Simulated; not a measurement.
# Co2Br6Rb2, r2SCAN: a self-consistent calculation at fixed positions

Program: an electronic-structure code (development build), plane waves with its own PAW datasets. The cell is a known structure type with other elements put in, at an estimated volume. It was generated, and needn't be a real material.

## Input

Lengths are in Å, energies in eV and positions fractional. Keys for the starting density, mixing and convergence are left out.

```yaml
crystal:
  lattice:
    - [5.35884887, 0.0, 0.0]
    - [0.0, 5.35884887, 0.0]
    - [0.0, 0.0, 10.71769775]
  symmetry: { detect: false, time_reversal: true }
  atoms:
    - { symbol: Co, position: [0.0, 0.0, 0.0], spin: 3.0 }
    - { symbol: Co, position: [0.0, 0.0, 0.5], spin: -3.0 }
    - { symbol: Br, position: [0.5, 0.0, 0.0] }
    - { symbol: Br, position: [0.5, 0.0, 0.5] }
    - { symbol: Br, position: [0.0, 0.5, 0.0] }
    - { symbol: Br, position: [0.0, 0.5, 0.5] }
    - { symbol: Br, position: [0.0, 0.0, 0.25] }
    - { symbol: Br, position: [0.0, 0.0, 0.75] }
    - { symbol: Rb, position: [0.5, 0.5, 0.25] }
    - { symbol: Rb, position: [0.5, 0.5, 0.75] }
kpoints:
  mp_grid: { grid: [4, 4, 2], shift: [0.0, 0.0, 0.0] }
magnetization:
  spin_polarized: true
scf:
  occupations: { method: fermi_dirac, width: 0.0343 }
hamiltonian:
  pseudopotentials: { kind: paw }
  xc: r2scan
basis:
  ecutwfc: 500
```

## Result

- Free energy: -33587.4631 eV per cell, -3358.7463 eV per atom (its zero depends on the PAW datasets)
- Energy extrapolated to zero smearing: -33587.4631 eV per cell
- Valence electrons: 94
- k-points at the start of the run: 20
- Spin: collinear
- Total spin moment of the cell: about 0.0 μB

Electrons near each atom are the smooth valence density's integral over a sphere (radii in Å: Co 1.39, Br 1.40, Rb 1.40). The spheres may overlap, only waves up to 11 Å⁻¹ are summed, and the values aren't ionic charges. The spin moments are the program's own, from other spheres that don't overlap.

| Atom | Electrons | Spin moment, μB |
|---|---|---|
| Co 1 | 15.76 | 2.64 |
| Co 2 | 15.76 | -2.64 |
| Br 3 | 6.13 | 0.06 |
| Br 4 | 6.13 | -0.06 |
| Br 5 | 6.12 | 0.06 |
| Br 6 | 6.12 | -0.06 |
| Br 7 | 6.12 | 0.00 |
| Br 8 | 6.12 | 0.00 |
| Rb 9 | 7.46 | 0.00 |
| Rb 10 | 7.46 | 0.00 |

Long-wave Fourier components of the smooth valence density, as the integral over the cell of the density times exp(-iG·r), in electrons:

| h k l | d, Å | Re | Im |
|---|---|---|---|
| 0 0 2 | 5.359 | 27.3 | 0.00 |
| 0 1 0 | 5.359 | 27.3 | 0.00 |
| 1 0 0 | 5.359 | 27.3 | 0.00 |
| 0 1 2 | 3.789 | 29.6 | 0.00 |
| 0 1 -2 | 3.789 | 29.6 | 0.00 |
| 1 0 2 | 3.789 | 29.6 | 0.00 |
| 1 0 -2 | 3.789 | 29.6 | 0.00 |
| 1 1 0 | 3.789 | 29.6 | 0.00 |
| 1 -1 0 | 3.789 | 29.6 | 0.00 |
| 1 1 2 | 3.094 | -1.77 | 0.00 |
| 1 1 -2 | 3.094 | -1.77 | 0.00 |
| 1 -1 2 | 3.094 | -1.77 | 0.00 |
| 1 -1 -2 | 3.094 | -1.77 | 0.00 |
| 1 0 3 | 2.973 | -0.05 | 0.00 |

This state isn't known to be the ground state.
